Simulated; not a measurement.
# IrHf, PBE with spin-orbit coupling: a self-consistent calculation at fixed positions

Program: an electronic-structure code (development build), plane waves with its own PAW datasets. The cell is a known structure type with other elements put in, then strained and with its atoms displaced. It was generated, and needn't be a real material.

## Input

Lengths are in Å, energies in eV and positions fractional. Keys for the starting density, mixing and convergence are left out.

```yaml
crystal:
  lattice:
    - [3.271892, 0.003675, 0.018582]
    - [0.003675, 3.233319, -0.001987]
    - [0.018582, -0.001987, 3.203053]
  atoms:
    - { symbol: Ir, position: [0.492384, 0.454538, 0.41573] }
    - { symbol: Hf, position: [0.974789, 0.012249, 0.046536] }
kpoints:
  mp_grid: { grid: [6, 6, 6], shift: [0.0, 0.0, 0.5] }
magnetization:
  noncollinear: true
  spin_orbit: true
scf:
  occupations: { method: fermi_dirac }
hamiltonian:
  pseudopotentials: { kind: paw_fr }
  xc: pbe
basis:
  ecutwfc: 420
```

## Result

- Free energy: -27708.1308 eV per cell, -13854.0654 eV per atom (its zero depends on the PAW datasets)
- Energy extrapolated to zero smearing: -27708.1039 eV per cell
- Valence electrons: 43
- k-points at the start of the run: 108
- Spin: spinor wavefunctions, with every site's spin moment under 0.01 μB

Electrons near each atom are the smooth valence density's integral over a sphere (radii in Å: Ir 1.40, Hf 1.40). The spheres may overlap, only waves up to 11 Å⁻¹ are summed, and the values aren't ionic charges.

| Atom | Electrons |
|---|---|
| Ir 1 | 16.29 |
| Hf 2 | 24.42 |

Long-wave Fourier components of the smooth valence density, as its integral over the cell times exp(-iG·r), in electrons:

| h k l | d, Å | Re | Im |
|---|---|---|---|
| 1 0 0 | 3.272 | 7.34 | 2.40 |
| 0 1 0 | 3.233 | 7.94 | -4.47 |
| 0 0 1 | 3.203 | 8.23 | -10.7 |
| 1 1 0 | 2.302 | 20.8 | 3.48 |
| 1 0 1 | 2.302 | 20.0 | 2.04 |
| 1 -1 0 | 2.297 | 20.6 | 1.58 |
| 0 1 -1 | 2.277 | 20.5 | 1.28 |
| 1 0 -1 | 2.276 | 18.7 | 2.78 |
| 0 1 1 | 2.274 | 17.7 | 0.12 |
| 1 1 1 | 1.876 | 7.78 | -6.07 |
| 1 -1 1 | 1.875 | 6.48 | -2.06 |
| 1 1 -1 | 1.863 | 5.60 | 5.00 |
| 1 -1 -1 | 1.859 | 6.13 | 8.91 |
| 2 0 0 | 1.636 | 12.3 | 3.17 |

This state isn't known to be the ground state.
